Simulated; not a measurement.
# Cr2O12Mo2Ba4, PBE +U: a self-consistent calculation at fixed positions

Program: an electronic-structure code (development build), plane waves with its own PAW datasets. The cell is a known structure type with other elements put in, at an estimated volume. It was generated, and needn't be a real material.

## Input

Lengths are in Å, energies in eV and positions fractional. Keys for the starting density, mixing and convergence are left out.

```yaml
crystal:
  lattice:
    - [4.13624434, 8.27248868, 4.13624434]
    - [4.13624434, 0.0, 4.13624434]
    - [-4.13624434, 0.0, 4.13624434]
  atoms:
    - { symbol: Cr, position: [0.0, 0.0, 0.0] }
    - { symbol: Cr, position: [0.5, 0.0, 0.5] }
    - { symbol: O, position: [0.0, 0.2643, 0.7357] }
    - { symbol: O, position: [0.5, 0.2643, 0.2357] }
    - { symbol: O, position: [0.2643, 0.7357, 0.0] }
    - { symbol: O, position: [0.7643, 0.7357, 0.5] }
    - { symbol: O, position: [0.0, 0.7357, 0.2643] }
    - { symbol: O, position: [0.5, 0.7357, 0.7643] }
    - { symbol: O, position: [0.2357, 0.2643, 0.5] }
    - { symbol: O, position: [0.7357, 0.2643, 0.0] }
    - { symbol: O, position: [0.0, 0.2643, 0.2643] }
    - { symbol: O, position: [0.5, 0.2643, 0.7643] }
    - { symbol: O, position: [0.0, 0.7357, 0.7357] }
    - { symbol: O, position: [0.5, 0.7357, 0.2357] }
    - { symbol: Mo, position: [0.0, 0.5, 0.5] }
    - { symbol: Mo, position: [0.5, 0.5, 0.0] }
    - { symbol: Ba, position: [0.25, 0.25, 0.0] }
    - { symbol: Ba, position: [0.75, 0.25, 0.5] }
    - { symbol: Ba, position: [0.25, 0.75, 0.5] }
    - { symbol: Ba, position: [0.75, 0.75, 0.0] }
kpoints:
  mp_grid: { grid: [2, 4, 3], shift: [0.0, 0.0, 0.5] }
magnetization:
  spin_polarized: true
scf:
  occupations: { method: fermi_dirac }
hamiltonian:
  pseudopotentials: { kind: paw }
  xc: pbe
  hubbard:
    projectors: all-electron-ortho-atomic
    sites:
      - { species: Cr, l: d, u_eff: 6.28 }
      - { species: Mo, l: d, u_eff: 1.03 }
basis:
  ecutwfc: 420
```

## Result

- Free energy: -47284.9367 eV per cell, -2364.2468 eV per atom (its zero depends on the PAW datasets)
- Energy extrapolated to zero smearing: -47284.9305 eV per cell
- Valence electrons: 168
- k-points at the start of the run: 14 (the crystal's symmetry wasn't imposed)
- Spin: collinear
- Total spin moment of the cell: about 0.0 μB

Electrons near each atom are the smooth valence density's integral over a sphere (radii in Å: Cr 1.40, O 0.95, Mo 1.40, Ba 1.40). The spheres may overlap, only waves up to 11 Å⁻¹ are summed, and the values aren't ionic charges. The spin moments are the program's own, from other spheres that don't overlap.

| Atom | Electrons | Spin moment, μB |
|---|---|---|
| Cr 1 | 13.08 | -3.26 |
| Cr 2 | 13.08 | 3.26 |
| O 3 | 5.69 | 0.00 |
| O 4 | 5.70 | -0.02 |
| O 5 | 5.69 | 0.01 |
| O 6 | 5.69 | -0.01 |
| O 7 | 5.69 | 0.00 |
| O 8 | 5.70 | -0.02 |
| O 9 | 5.69 | -0.01 |
| O 10 | 5.69 | 0.01 |
| O 11 | 5.70 | 0.02 |
| O 12 | 5.69 | 0.00 |
| O 13 | 5.70 | 0.02 |
| O 14 | 5.69 | 0.00 |
| Mo 15 | 13.49 | -0.01 |
| Mo 16 | 13.49 | 0.01 |
| Ba 17 | 7.37 | 0.00 |
| Ba 18 | 7.37 | 0.00 |
| Ba 19 | 7.37 | 0.00 |
| Ba 20 | 7.37 | 0.00 |

Long-wave Fourier components of the smooth valence density, as its integral over the cell times exp(-iG·r), in electrons:

| h k l | d, Å | Re | Im |
|---|---|---|---|
| 1 0 -1 | 4.776 | -3.76 | 0.00 |
| 2 1 0 | 4.776 | -3.76 | 0.00 |
| 0 1 0 | 4.776 | -3.76 | 0.00 |
| 1 0 1 | 4.776 | -3.76 | 0.00 |
| 1 1 -1 | 4.136 | 40.9 | 0.00 |
| 1 1 1 | 4.136 | 40.9 | 0.00 |
| 2 0 0 | 4.136 | 40.8 | 0.00 |
| 2 1 -1 | 3.700 | -0.07 | 0.00 |
| 0 1 1 | 3.700 | 0.07 | 0.00 |
| 0 1 -1 | 3.700 | -0.07 | 0.00 |
| 2 1 1 | 3.700 | 0.07 | 0.00 |
| 2 2 0 | 2.925 | 28.8 | 0.00 |
| 0 0 2 | 2.925 | 28.8 | 0.00 |
| 1 -1 1 | 2.925 | 28.7 | 0.00 |

This state isn't known to be the ground state.
